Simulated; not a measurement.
# F4Ga2Li6, r2SCAN: a self-consistent calculation at fixed positions

Program: an electronic-structure code (development build), plane waves with its own PAW datasets. The cell is a known structure type with other elements put in, at an estimated volume. It was generated, and needn't be a real material.

## Input

Lengths are in Å, energies in eV and positions fractional. Keys for the starting density, mixing and convergence are left out.

```yaml
crystal:
  lattice:
    - [4.997774, 0.0, 0.0]
    - [0.0, 4.997774, 0.0]
    - [0.0, 0.0, 5.660448]
  atoms:
    - { symbol: F, position: [0.2038, 0.2038, 0.0] }
    - { symbol: F, position: [0.2962, 0.7038, 0.5] }
    - { symbol: F, position: [0.7962, 0.7962, 0.0] }
    - { symbol: F, position: [0.7038, 0.2962, 0.5] }
    - { symbol: Ga, position: [0.0, 0.0, 0.0] }
    - { symbol: Ga, position: [0.5, 0.5, 0.5] }
    - { symbol: Li, position: [0.0, 0.0, 0.5] }
    - { symbol: Li, position: [0.5, 0.5, 0.0] }
    - { symbol: Li, position: [0.0, 0.5, 0.25] }
    - { symbol: Li, position: [0.0, 0.5, 0.75] }
    - { symbol: Li, position: [0.5, 0.0, 0.25] }
    - { symbol: Li, position: [0.5, 0.0, 0.75] }
kpoints:
  mp_grid: { grid: [4, 4, 3], shift: [0.5, 0.5, 0.5] }
magnetization:
  spin_polarized: false
scf:
  occupations: { method: methfessel_paxton, width: 0.186 }
  lower_state_search: "off"
hamiltonian:
  pseudopotentials: { kind: paw }
  xc: r2scan
basis:
  ecutwfc: 500
```

## Result

- Free energy: -12036.9559 eV per cell, -1003.0797 eV per atom (its zero depends on the PAW datasets)
- Energy extrapolated to zero smearing: -12036.9542 eV per cell
- Valence electrons: 72
- k-points at the start of the run: 6
- Spin: not polarised

Electrons near each atom are the smooth valence density's integral over a sphere (radii in Å: F 0.96, Ga 1.40, Li 1.40). The spheres may overlap, only waves up to 11 Å⁻¹ are summed, and the values aren't ionic charges.

| Atom | Electrons |
|---|---|
| F 1 | 7.11 |
| F 2 | 7.11 |
| F 3 | 7.11 |
| F 4 | 7.11 |
| Ga 5 | 16.62 |
| Ga 6 | 16.62 |
| Li 7 | 2.86 |
| Li 8 | 2.86 |
| Li 9 | 2.67 |
| Li 10 | 2.67 |
| Li 11 | 2.67 |
| Li 12 | 2.67 |

Long-wave Fourier components of the smooth valence density, as its integral over the cell times exp(-iG·r), in electrons:

| h k l | d, Å | Re | Im |
|---|---|---|---|
| 0 1 1 | 3.746 | 22.6 | 0.00 |
| 0 1 -1 | 3.746 | 22.6 | 0.00 |
| 1 0 1 | 3.746 | 22.6 | 0.00 |
| 1 0 -1 | 3.746 | 22.6 | 0.00 |
| 1 1 0 | 3.534 | 17.7 | 0.00 |
| 1 -1 0 | 3.534 | 17.7 | 0.00 |
| 1 1 1 | 2.998 | -19.5 | 0.00 |
| 1 1 -1 | 2.998 | -19.5 | 0.00 |
| 1 -1 1 | 2.998 | 19.5 | 0.00 |
| 1 -1 -1 | 2.998 | 19.5 | 0.00 |
| 0 0 2 | 2.830 | 35.0 | 0.00 |
| 0 2 0 | 2.499 | 9.41 | 0.00 |
| 2 0 0 | 2.499 | 9.41 | 0.00 |
| 1 2 0 | 2.235 | -9.38 | 0.00 |

This state isn't known to be the ground state.
